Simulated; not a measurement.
# Fe2Se4, a composed functional: a self-consistent calculation at fixed positions

Program: an electronic-structure code (development build), plane waves with its own PAW datasets. The cell is a known structure type with other elements put in, at an estimated volume. It was generated, and needn't be a real material.

## Input

Lengths are in Å, energies in eV and positions fractional. Keys for the starting density, mixing and convergence are left out.

```yaml
crystal:
  lattice:
    - [3.563853, 0.0, 0.0]
    - [0.0, 4.944395, 0.0]
    - [0.0, 0.0, 5.796238]
  atoms:
    - { symbol: Fe, position: [0.0, 0.0, 0.0] }
    - { symbol: Fe, position: [0.5, 0.5, 0.5] }
    - { symbol: Se, position: [0.0, 0.22, 0.36] }
    - { symbol: Se, position: [0.5, 0.28, 0.86] }
    - { symbol: Se, position: [0.0, 0.78, 0.64] }
    - { symbol: Se, position: [0.5, 0.72, 0.14] }
kpoints:
  mp_grid: { grid: [5, 4, 3], shift: [0.5, 0.5, 0.0] }
magnetization:
  spin_polarized: false
scf:
  occupations: { method: gaussian, width: 0.0138 }
  lower_state_search: "off"
hamiltonian:
  pseudopotentials: { kind: paw }
  xc: { exchange: { rpw86: 0.43, b88: 0.57 }, correlation: lyp }
basis:
  ecutwfc: 420
```

## Result

- Free energy: -30952.1138 eV per cell, -5158.6856 eV per atom (its zero depends on the PAW datasets)
- Energy extrapolated to zero smearing: -30952.1138 eV per cell
- Valence electrons: 96
- k-points at the start of the run: 12
- Spin: not polarised

Electrons near each atom are the smooth valence density's integral over a sphere (radii in Å: Fe 1.40, Se 1.40). The spheres may overlap, only waves up to 11 Å⁻¹ are summed, and the values aren't ionic charges.

| Atom | Electrons |
|---|---|
| Fe 1 | 16.15 |
| Fe 2 | 16.15 |
| Se 3 | 15.15 |
| Se 4 | 15.15 |
| Se 5 | 15.15 |
| Se 6 | 15.15 |

Long-wave Fourier components of the smooth valence density, as its integral over the cell times exp(-iG·r), in electrons:

| h k l | d, Å | Re | Im |
|---|---|---|---|
| 0 1 1 | 3.762 | 19.8 | 0.00 |
| 0 1 -1 | 3.762 | 19.8 | 0.00 |
| 1 0 1 | 3.036 | -4.75 | 0.00 |
| 1 0 -1 | 3.036 | -4.75 | 0.00 |
| 0 0 2 | 2.898 | 14.6 | 0.00 |
| 1 1 0 | 2.891 | 30.5 | 0.00 |
| 1 -1 0 | 2.891 | 30.5 | 0.00 |
| 1 1 1 | 2.587 | -29.6 | 0.00 |
| 1 1 -1 | 2.587 | 29.6 | 0.00 |
| 1 -1 1 | 2.587 | 29.6 | 0.00 |
| 1 -1 -1 | 2.587 | -29.6 | 0.00 |
| 0 1 2 | 2.500 | 36.9 | 0.00 |
| 0 1 -2 | 2.500 | -36.9 | 0.00 |
| 0 2 0 | 2.472 | -15.1 | 0.00 |

This state isn't known to be the ground state.
